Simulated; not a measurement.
# U2Au4Si4, r2SCAN: a self-consistent calculation at fixed positions

Program: an electronic-structure code (development build), plane waves with its own PAW datasets. The cell matches entry 1510463 of the Crystallography Open Database, at 1.009 times its volume per atom.

## Input

Lengths are in Å, energies in eV and positions fractional. Keys for the starting density, mixing and convergence are left out.

```yaml
crystal:
  lattice:
    - [0.0, 0.0, 10.27966627]
    - [-4.24123987, 4.24123987, 0.0]
    - [2.12061993, 2.12061993, -5.13983313]
  atoms:
    - { symbol: U, position: [0.0, 0.0, 0.0], spin: 2.0 }
    - { symbol: U, position: [0.5, 0.5, 0.0], spin: 2.0 }
    - { symbol: Au, position: [0.0, 0.75, 0.5], spin: 0.0 }
    - { symbol: Au, position: [0.5, 0.25, 0.5], spin: 0.0 }
    - { symbol: Au, position: [0.0, 0.25, 0.5], spin: 0.0 }
    - { symbol: Au, position: [0.5, 0.75, 0.5], spin: 0.0 }
    - { symbol: Si, position: [0.375, 0.0, 0.0], spin: 0.0 }
    - { symbol: Si, position: [0.875, 0.5, 0.0], spin: 0.0 }
    - { symbol: Si, position: [0.125, 0.5, 0.0], spin: 0.0 }
    - { symbol: Si, position: [0.625, 0.0, 0.0], spin: 0.0 }
kpoints:
  mp_grid: { grid: [4, 3, 6], shift: [0.0, 0.0, 0.0] }
magnetization:
  spin_polarized: true
scf:
  occupations: { method: fermi_dirac, width: 0.0254 }
hamiltonian:
  pseudopotentials: { kind: paw }
  xc: r2scan
basis:
  ecutwfc: 500
```

## Result

- Free energy: -83411.7759 eV per cell, -8341.1776 eV per atom (its zero depends on the PAW datasets)
- Energy extrapolated to zero smearing: -83411.7721 eV per cell
- Valence electrons: 120
- k-points at the start of the run: 28
- Spin: collinear
- Total spin moment of the cell: about 5.6 μB

Electrons near each atom are the smooth valence density's integral over a sphere (radii in Å: U 1.40, Au 1.40, Si 1.40). The spheres may overlap, only waves up to 11 Å⁻¹ are summed, and the values aren't ionic charges. The spin moments are the program's own, from other spheres that don't overlap.

| Atom | Electrons | Spin moment, μB |
|---|---|---|
| U 1 | 10.85 | 2.62 |
| U 2 | 10.85 | 2.62 |
| Au 3 | 18.21 | -0.01 |
| Au 4 | 18.21 | -0.01 |
| Au 5 | 18.21 | -0.01 |
| Au 6 | 18.21 | -0.01 |
| Si 7 | 3.67 | -0.02 |
| Si 8 | 3.67 | -0.02 |
| Si 9 | 3.67 | -0.02 |
| Si 10 | 3.67 | -0.02 |

Long-wave Fourier components of the smooth valence density, as the integral over the cell of the density times exp(-iG·r), in electrons:

| h k l | d, Å | Re | Im |
|---|---|---|---|
| 2 0 -1 | 5.140 | -43.9 | 0.00 |
| 1 1 0 | 3.921 | 10.3 | 0.00 |
| 1 -1 0 | 3.921 | 10.3 | 0.00 |
| 1 1 -1 | 3.921 | 10.3 | 0.00 |
| 1 -1 -1 | 3.921 | 10.3 | 0.00 |
| 0 2 0 | 2.999 | -31.8 | 0.00 |
| 0 0 1 | 2.999 | -31.8 | 0.00 |
| 3 1 -1 | 2.665 | 10.9 | 0.00 |
| 3 -1 -1 | 2.665 | 10.9 | 0.00 |
| 3 1 -2 | 2.665 | 10.9 | 0.00 |
| 3 -1 -2 | 2.665 | 10.9 | 0.00 |
| 2 2 -1 | 2.590 | 48.9 | 0.00 |
| 2 -2 -1 | 2.590 | 48.9 | 0.00 |
| 2 0 0 | 2.590 | 48.9 | 0.00 |

This state isn't known to be the ground state. An open f shell has many self-consistent states, and a run often ends in a higher one.
